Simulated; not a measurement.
# WBa2ZnO6, r2SCAN: a self-consistent calculation at fixed positions

Program: an electronic-structure code (development build), plane waves with its own PAW datasets. The cell is disordered. It was generated, and needn't be a real material.

## Input

Lengths are in Å, energies in eV and positions fractional. Keys for the starting density, mixing and convergence are left out.

```yaml
crystal:
  lattice:
    - [5.80779, 0.594745, 0.664584]
    - [-0.868615, 3.952053, -0.631555]
    - [-0.631894, -0.850989, 6.09569]
  atoms:
    - { symbol: W, position: [0.357398, 0.631862, 0.514399] }
    - { symbol: Ba, position: [0.824145, 0.406833, 0.71978] }
    - { symbol: Ba, position: [0.995648, 0.111187, 0.170628] }
    - { symbol: Zn, position: [0.363703, 0.673454, 0.068988] }
    - { symbol: O, position: [0.000258, 0.716277, 0.433402] }
    - { symbol: O, position: [0.187552, 0.118135, 0.606475] }
    - { symbol: O, position: [0.579903, 0.90261, 0.823552] }
    - { symbol: O, position: [0.730527, 0.792097, 0.470464] }
    - { symbol: O, position: [0.686706, 0.516248, 0.217164] }
    - { symbol: O, position: [0.419014, 0.220752, 0.865054] }
kpoints:
  mp_grid: { grid: [3, 5, 3], shift: [0.5, 0.5, 0.5] }
magnetization:
  spin_polarized: false
scf:
  occupations: { method: fermi_dirac, width: 0.0349 }
  lower_state_search: "off"
hamiltonian:
  pseudopotentials: { kind: paw }
  xc: r2scan
basis:
  ecutwfc: 500
```

## Result

- Free energy: -29049.6122 eV per cell, -2904.9612 eV per atom (its zero depends on the PAW datasets)
- Energy extrapolated to zero smearing: -29049.5982 eV per cell
- Valence electrons: 82
- k-points at the start of the run: 23
- Spin: not polarised

Electrons near each atom are the smooth valence density's integral over a sphere (radii in Å: W 1.40, Ba 1.40, Zn 1.40, O 0.95). The spheres may overlap, only waves up to 11 Å⁻¹ are summed, and the values aren't ionic charges.

| Atom | Electrons |
|---|---|
| W 1 | 12.06 |
| Ba 2 | 7.53 |
| Ba 3 | 7.50 |
| Zn 4 | 11.33 |
| O 5 | 5.67 |
| O 6 | 5.51 |
| O 7 | 5.60 |
| O 8 | 5.62 |
| O 9 | 5.50 |
| O 10 | 5.53 |

Long-wave Fourier components of the smooth valence density, as its integral over the cell times exp(-iG·r), in electrons:

| h k l | d, Å | Re | Im |
|---|---|---|---|
| 0 0 1 | 5.965 | -7.26 | 1.09 |
| 1 0 0 | 5.822 | -8.62 | -5.10 |
| 1 0 -1 | 4.250 | -9.66 | 5.75 |
| 1 0 1 | 4.087 | -7.78 | -7.24 |
| 0 1 0 | 3.915 | -7.12 | 14.0 |
| 0 1 -1 | 3.764 | -6.58 | -13.9 |
| 1 -1 0 | 3.473 | 4.17 | 8.16 |
| 1 -1 1 | 3.324 | -3.26 | -2.07 |
| 1 1 0 | 3.063 | 6.14 | -7.64 |
| 1 1 -1 | 3.019 | 5.30 | 9.21 |
| 0 0 2 | 2.982 | 8.03 | -5.33 |
| 0 1 1 | 2.935 | 9.72 | 0.01 |
| 2 0 0 | 2.911 | -2.94 | 10.6 |
| 1 -1 -1 | 2.758 | -6.82 | 6.77 |

This state isn't known to be the ground state.
